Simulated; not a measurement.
# Ni2Br2As2O9, a composed functional: a self-consistent calculation at fixed positions

Program: an electronic-structure code (development build), plane waves with its own PAW datasets. The cell is a crystal's, with a point defect. It was generated, and needn't be a real material.

## Input

Lengths are in Å, energies in eV and positions fractional. Keys for the starting density, mixing and convergence are left out.

```yaml
crystal:
  lattice:
    - [6.598122, 0.007901, -0.004866]
    - [-2.415399, 6.274815, 0.002537]
    - [-0.490753, -1.863404, 4.783145]
  atoms:
    - { symbol: Ni, position: [0.358647, 0.734982, 0.827803] }
    - { symbol: Ni, position: [0.63254, 0.260212, 0.183367] }
    - { symbol: Br, position: [0.236995, 0.971208, 0.424809] }
    - { symbol: Br, position: [0.763235, 0.028428, 0.601286] }
    - { symbol: As, position: [0.18821, 0.387901, 0.156233] }
    - { symbol: As, position: [0.819842, 0.61536, 0.837226] }
    - { symbol: O, position: [0.497514, 0.044939, 0.779427] }
    - { symbol: O, position: [0.501059, 0.953042, 0.2312] }
    - { symbol: O, position: [0.223607, 0.627031, 0.409366] }
    - { symbol: O, position: [0.774565, 0.367442, 0.588842] }
    - { symbol: O, position: [0.230565, 0.415757, 0.857322] }
    - { symbol: O, position: [0.756423, 0.57723, 0.12524] }
    - { symbol: O, position: [0.909776, 0.194225, 0.082766] }
    - { symbol: O, position: [0.078561, 0.787458, 0.916231] }
    - { symbol: O, position: [0.337687, 0.270098, 0.265566] }
kpoints:
  mp_grid: { grid: [3, 3, 4], shift: [0.5, 0.0, 0.5] }
magnetization:
  spin_polarized: false
scf:
  occupations: { method: fermi_dirac }
  lower_state_search: "off"
hamiltonian:
  pseudopotentials: { kind: paw }
  xc: { exchange: pbe, correlation: lyp }
basis:
  ecutwfc: 420
```

## Result

- Free energy: -32052.8847 eV per cell, -2136.8590 eV per atom (its zero depends on the PAW datasets)
- Energy extrapolated to zero smearing: -32052.7241 eV per cell
- Valence electrons: 134
- k-points at the start of the run: 18
- Spin: not polarised

Electrons near each atom are the smooth valence density's integral over a sphere (radii in Å: Ni 1.38, Br 1.40, As 1.40, O 0.95). The spheres may overlap, only waves up to 11 Å⁻¹ are summed, and the values aren't ionic charges.

| Atom | Electrons |
|---|---|
| Ni 1 | 17.54 |
| Ni 2 | 17.67 |
| Br 3 | 5.88 |
| Br 4 | 5.91 |
| As 5 | 17.11 |
| As 6 | 16.51 |
| O 7 | 5.50 |
| O 8 | 5.49 |
| O 9 | 5.79 |
| O 10 | 5.77 |
| O 11 | 5.78 |
| O 12 | 5.74 |
| O 13 | 5.68 |
| O 14 | 5.82 |
| O 15 | 5.82 |

Long-wave Fourier components of the smooth valence density, as its integral over the cell times exp(-iG·r), in electrons:

| h k l | d, Å | Re | Im |
|---|---|---|---|
| 1 0 0 | 5.995 | -11.7 | -5.23 |
| 0 1 0 | 5.850 | -16.1 | -5.40 |
| 1 -1 0 | 5.442 | -28.6 | -2.42 |
| 0 0 1 | 4.783 | 27.4 | -4.48 |
| 0 1 -1 | 4.613 | 25.4 | 1.18 |
| 1 0 -1 | 4.245 | 2.40 | -4.70 |
| 1 -1 1 | 3.847 | -2.04 | -3.80 |
| 1 1 0 | 3.529 | 0.20 | 5.12 |
| 1 1 -1 | 3.491 | -19.8 | -2.47 |
| 1 -1 -1 | 3.383 | 3.52 | 5.26 |
| 1 0 1 | 3.379 | 1.31 | 4.19 |
| 2 -1 0 | 3.263 | 53.0 | -1.85 |
| 1 -2 0 | 3.192 | -11.5 | 5.02 |
| 0 1 1 | 3.180 | -45.3 | 1.52 |

This state isn't known to be the ground state.
